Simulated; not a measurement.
# InKCs2N6, r2SCAN +U: a self-consistent calculation at fixed positions

Program: an electronic-structure code (development build), plane waves with its own PAW datasets. The cell is a known structure type with other elements put in, at an estimated volume. It was generated, and needn't be a real material.

## Input

Lengths are in Å, energies in eV and positions fractional. Keys for the starting density, mixing and convergence are left out.

```yaml
crystal:
  lattice:
    - [0.0, 6.333965, 0.0]
    - [6.333965, 0.0, 0.0]
    - [3.166983, 3.166983, -4.488636]
  atoms:
    - { symbol: In, position: [0.0, 0.0, 0.0] }
    - { symbol: K, position: [0.5, 0.5, 0.0] }
    - { symbol: Cs, position: [0.75, 0.25, 0.5] }
    - { symbol: Cs, position: [0.25, 0.75, 0.5] }
    - { symbol: "N", position: [0.261, 0.807, 0.0] }
    - { symbol: "N", position: [0.807, 0.739, 0.0] }
    - { symbol: "N", position: [0.739, 0.193, 0.0] }
    - { symbol: "N", position: [0.193, 0.261, 0.0] }
    - { symbol: "N", position: [0.214, 0.214, 0.572] }
    - { symbol: "N", position: [0.786, 0.786, 0.428] }
kpoints:
  mp_grid: { grid: [4, 4, 4], shift: [0.0, 0.0, 0.0] }
magnetization:
  spin_polarized: false
scf:
  occupations: { method: tetrahedron }
  lower_state_search: "off"
hamiltonian:
  pseudopotentials: { kind: paw }
  xc: r2scan
  hubbard:
    projectors: all-electron-ortho-atomic
    sites: [{ species: In, l: d, u_eff: 8.99 }]
basis:
  ecutwfc: 500
```

## Result

- Free energy: -20811.3206 eV per cell, -2081.1321 eV per atom (its zero depends on the PAW datasets)
- Valence electrons: 70
- k-points at the start of the run: 14
- Spin: not polarised

Electrons near each atom are the smooth valence density's integral over a sphere (radii in Å: In 1.40, K 1.40, Cs 1.40, N 1.02). The spheres may overlap, only waves up to 11 Å⁻¹ are summed, and the values aren't ionic charges.

| Atom | Electrons |
|---|---|
| In 1 | 12.67 |
| K 2 | 8.03 |
| Cs 3 | 6.72 |
| Cs 4 | 6.72 |
| N 5 | 4.42 |
| N 6 | 4.42 |
| N 7 | 4.42 |
| N 8 | 4.42 |
| N 9 | 4.50 |
| N 10 | 4.50 |

Eigenvalues of the Hubbard occupation matrices (for one spin):

- In 1 4d: 0.96 0.97 1.00 1.00 1.00

Long-wave Fourier components of the smooth valence density, as its integral over the cell times exp(-iG·r), in electrons:

| h k l | d, Å | Re | Im |
|---|---|---|---|
| 0 1 0 | 5.175 | 7.74 | 0.00 |
| 1 0 0 | 5.175 | 7.74 | 0.00 |
| 0 1 1 | 5.175 | 7.74 | 0.00 |
| 1 0 1 | 5.175 | 7.74 | 0.00 |
| 0 0 1 | 4.489 | 15.0 | 0.00 |
| 1 1 1 | 4.479 | 13.8 | 0.00 |
| 1 -1 0 | 4.479 | 13.8 | 0.00 |
| 1 1 0 | 3.171 | 13.1 | 0.00 |
| 1 -1 1 | 3.171 | 13.1 | 0.00 |
| 1 -1 -1 | 3.171 | 13.1 | 0.00 |
| 1 1 2 | 3.171 | 13.1 | 0.00 |
| 0 2 1 | 3.167 | 14.6 | 0.00 |
| 2 0 1 | 3.167 | 14.6 | 0.00 |
| 0 1 2 | 2.706 | 0.14 | 0.00 |

This state isn't known to be the ground state.
